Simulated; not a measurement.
# Nb2S2, a composed functional: a self-consistent calculation at fixed positions

Program: an electronic-structure code (development build), plane waves with its own PAW datasets. The cell matches entry 1539266 of the Crystallography Open Database, at 0.981 times its volume per atom.

## Input

Lengths are in Å, energies in eV and positions fractional. Keys for the starting density, mixing and convergence are left out.

```yaml
crystal:
  lattice:
    - [3.29906081, 0.0, 0.0]
    - [-1.6495304, 2.85706616, 0.0]
    - [0.0, 0.0, 6.41925687]
  atoms:
    - { symbol: Nb, position: [0.0, 0.0, 0.0] }
    - { symbol: Nb, position: [0.0, 0.0, 0.5] }
    - { symbol: S, position: [0.3333, 0.6667, 0.25] }
    - { symbol: S, position: [0.6666, 0.3333, 0.75] }
kpoints:
  mp_grid: { grid: [6, 6, 3], shift: [0.0, 0.0, 0.0] }
magnetization:
  spin_polarized: false
scf:
  occupations: { method: fermi_dirac }
  lower_state_search: "off"
hamiltonian:
  pseudopotentials: { kind: paw }
  xc:
    exchange: { pbe: { weight: 1.0, kappa: 0.646, mu: 0.1971 } }
    correlation: pbe
basis:
  ecutwfc: 420
```

## Result

- Free energy: -10866.7760 eV per cell, -2716.6940 eV per atom (its zero depends on the PAW datasets)
- Energy extrapolated to zero smearing: -10866.7200 eV per cell
- Valence electrons: 38
- k-points at the start of the run: 26
- Spin: not polarised

Electrons near each atom are the smooth valence density's integral over a sphere (radii in Å: Nb 1.40, S 1.32). The spheres may overlap, only waves up to 11 Å⁻¹ are summed, and the values aren't ionic charges.

| Atom | Electrons |
|---|---|
| Nb 1 | 11.63 |
| Nb 2 | 11.63 |
| S 3 | 5.82 |
| S 4 | 5.82 |

Long-wave Fourier components of the smooth valence density, as its integral over the cell times exp(-iG·r), in electrons:

| h k l | d, Å | Re | Im |
|---|---|---|---|
| 0 0 2 | 3.210 | 8.84 | 0.00 |
| 1 0 0 | 2.857 | 10.4 | 0.00 |
| 1 -1 0 | 2.857 | 10.4 | 0.00 |
| 0 1 0 | 2.857 | 10.4 | 0.00 |
| 1 0 1 | 2.610 | -3.39 | 0.00 |
| 1 0 -1 | 2.610 | 3.39 | 0.00 |
| 1 -1 1 | 2.610 | 3.39 | 0.00 |
| 1 -1 -1 | 2.610 | -3.39 | 0.00 |
| 0 1 1 | 2.610 | 3.39 | 0.00 |
| 0 1 -1 | 2.610 | -3.39 | 0.00 |
| 1 0 2 | 2.134 | 9.44 | 0.00 |
| 1 0 -2 | 2.134 | 9.44 | 0.00 |
| 1 -1 2 | 2.134 | 9.44 | 0.00 |
| 1 -1 -2 | 2.134 | 9.44 | 0.00 |

This state isn't known to be the ground state.
